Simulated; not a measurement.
# ReB6K, a composed functional: a self-consistent calculation at fixed positions

Program: an electronic-structure code (development build), plane waves with its own PAW datasets. The cell is a crystal's, with a point defect. It was generated, and needn't be a real material.

## Input

Lengths are in Å, energies in eV and positions fractional. Keys for the starting density, mixing and convergence are left out.

```yaml
crystal:
  lattice:
    - [0.170269, 3.96678, 4.033537]
    - [4.011763, 0.153072, 4.050735]
    - [4.149056, 4.121271, 0.015778]
  atoms:
    - { symbol: Re, position: [0.974205, 0.993023, 0.003931] }
    - { symbol: B, position: [0.789658, 0.209083, 0.250445] }
    - { symbol: B, position: [0.232235, 0.787548, 0.228935] }
    - { symbol: B, position: [0.199322, 0.743133, 0.799255] }
    - { symbol: B, position: [0.780277, 0.230393, 0.748037] }
    - { symbol: B, position: [0.21452, 0.219459, 0.771123] }
    - { symbol: B, position: [0.730959, 0.761966, 0.24883] }
    - { symbol: K, position: [0.758125, 0.743903, 0.75989] }
kpoints:
  mp_grid: { grid: [4, 4, 4], shift: [0.0, 0.0, 0.5] }
magnetization:
  spin_polarized: false
scf:
  occupations: { method: fermi_dirac }
  lower_state_search: "off"
hamiltonian:
  pseudopotentials: { kind: paw }
  xc: { exchange: rpbe, correlation: lyp }
basis:
  ecutwfc: 420
```

## Result

- Free energy: -13333.3080 eV per cell, -1666.6635 eV per atom (its zero depends on the PAW datasets)
- Energy extrapolated to zero smearing: -13333.2617 eV per cell
- Valence electrons: 42
- k-points at the start of the run: 32
- Spin: not polarised

Electrons near each atom are the smooth valence density's integral over a sphere (radii in Å: Re 1.40, B 1.15, K 1.40). The spheres may overlap, only waves up to 11 Å⁻¹ are summed, and the values aren't ionic charges.

| Atom | Electrons |
|---|---|
| Re 1 | 15.59 |
| B 2 | 2.64 |
| B 3 | 2.55 |
| B 4 | 2.81 |
| B 5 | 2.84 |
| B 6 | 2.67 |
| B 7 | 2.56 |
| K 8 | 8.08 |

Long-wave Fourier components of the smooth valence density, as its integral over the cell times exp(-iG·r), in electrons:

| h k l | d, Å | Re | Im |
|---|---|---|---|
| 1 1 1 | 4.747 | 11.4 | -4.63 |
| 0 0 1 | 4.723 | 13.1 | 6.47 |
| 0 1 0 | 4.508 | 12.7 | 7.21 |
| 1 0 0 | 4.482 | 13.4 | 8.55 |
| 1 1 0 | 4.034 | 8.07 | 1.80 |
| 0 1 1 | 3.986 | 8.23 | 0.44 |
| 1 0 1 | 3.959 | 8.04 | 2.05 |
| 1 1 2 | 2.924 | 10.7 | 1.11 |
| 1 2 1 | 2.847 | 10.5 | 0.50 |
| 0 1 -1 | 2.827 | 10.5 | 1.74 |
| 2 1 1 | 2.824 | 10.1 | 1.62 |
| 1 0 -1 | 2.824 | 10.6 | 0.28 |
| 1 -1 0 | 2.706 | 10.2 | 0.92 |
| 1 2 2 | 2.463 | 6.44 | 5.35 |

This state isn't known to be the ground state.
